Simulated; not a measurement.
# S8Au2P2, BLYP: a self-consistent calculation at fixed positions

Program: an electronic-structure code (development build), plane waves with its own PAW datasets. The cell is disordered. It was generated, and needn't be a real material.

## Input

Lengths are in Å, energies in eV and positions fractional. Keys for the starting density, mixing and convergence are left out.

```yaml
crystal:
  lattice:
    - [6.590232, -0.255141, 1.123568]
    - [-1.659775, 7.055512, -0.606665]
    - [-1.411008, -0.526255, 7.343618]
  atoms:
    - { symbol: S, position: [0.171403, 0.438139, 0.064733] }
    - { symbol: S, position: [0.108333, 0.102295, 0.357457] }
    - { symbol: S, position: [0.732196, 0.3309, 0.968234] }
    - { symbol: S, position: [0.942132, 0.86829, 0.004341] }
    - { symbol: S, position: [0.617493, 0.820831, 0.455285] }
    - { symbol: S, position: [0.218015, 0.902515, 0.690586] }
    - { symbol: Au, position: [0.774946, 0.273908, 0.561713] }
    - { symbol: Au, position: [0.432091, 0.961404, 0.109559] }
    - { symbol: S, position: [0.53558, 0.621274, 0.857882] }
    - { symbol: S, position: [0.526003, 0.416188, 0.280777] }
    - { symbol: P, position: [0.970887, 0.667346, 0.331219] }
    - { symbol: P, position: [0.247588, 0.50775, 0.546971] }
kpoints:
  mp_grid: { grid: [3, 3, 3], shift: [0.0, 0.5, 0.0] }
magnetization:
  spin_polarized: false
scf:
  occupations: { method: fermi_dirac }
  lower_state_search: "off"
hamiltonian:
  pseudopotentials: { kind: paw }
  xc: blyp
basis:
  ecutwfc: 420
```

## Result

- Free energy: -35110.5315 eV per cell, -2925.8776 eV per atom (its zero depends on the PAW datasets)
- Energy extrapolated to zero smearing: -35110.3223 eV per cell
- Valence electrons: 96
- k-points at the start of the run: 14
- Spin: not polarised

Electrons near each atom are the smooth valence density's integral over a sphere (radii in Å: S 1.32, Au 1.40, P 1.39). The spheres may overlap, only waves up to 11 Å⁻¹ are summed, and the values aren't ionic charges.

| Atom | Electrons |
|---|---|
| S 1 | 4.79 |
| S 2 | 4.81 |
| S 3 | 4.80 |
| S 4 | 4.78 |
| S 5 | 4.83 |
| S 6 | 4.78 |
| Au 7 | 17.48 |
| Au 8 | 17.44 |
| S 9 | 4.78 |
| S 10 | 4.83 |
| P 11 | 3.65 |
| P 12 | 3.71 |

Long-wave Fourier components of the smooth valence density, as its integral over the cell times exp(-iG·r), in electrons:

| h k l | d, Å | Re | Im |
|---|---|---|---|
| 0 0 1 | 7.444 | -1.41 | -9.68 |
| 0 1 0 | 6.944 | 6.83 | -6.38 |
| 1 0 0 | 6.423 | -11.0 | 6.14 |
| 1 -1 0 | 5.551 | -22.1 | -3.33 |
| 0 1 -1 | 5.401 | 5.52 | 21.0 |
| 1 0 -1 | 4.988 | -2.25 | -19.6 |
| 0 1 1 | 4.806 | 11.4 | 5.19 |
| 1 0 1 | 4.747 | -18.5 | -7.11 |
| 1 -1 1 | 4.561 | -1.10 | -6.10 |
| 1 -1 -1 | 4.347 | 4.29 | -3.11 |
| 1 1 0 | 4.170 | 8.56 | -13.7 |
| 1 1 -1 | 3.808 | -16.7 | -15.7 |
| 0 0 2 | 3.722 | 17.8 | -16.2 |
| 1 -2 0 | 3.489 | -8.39 | -19.5 |

This state isn't known to be the ground state.
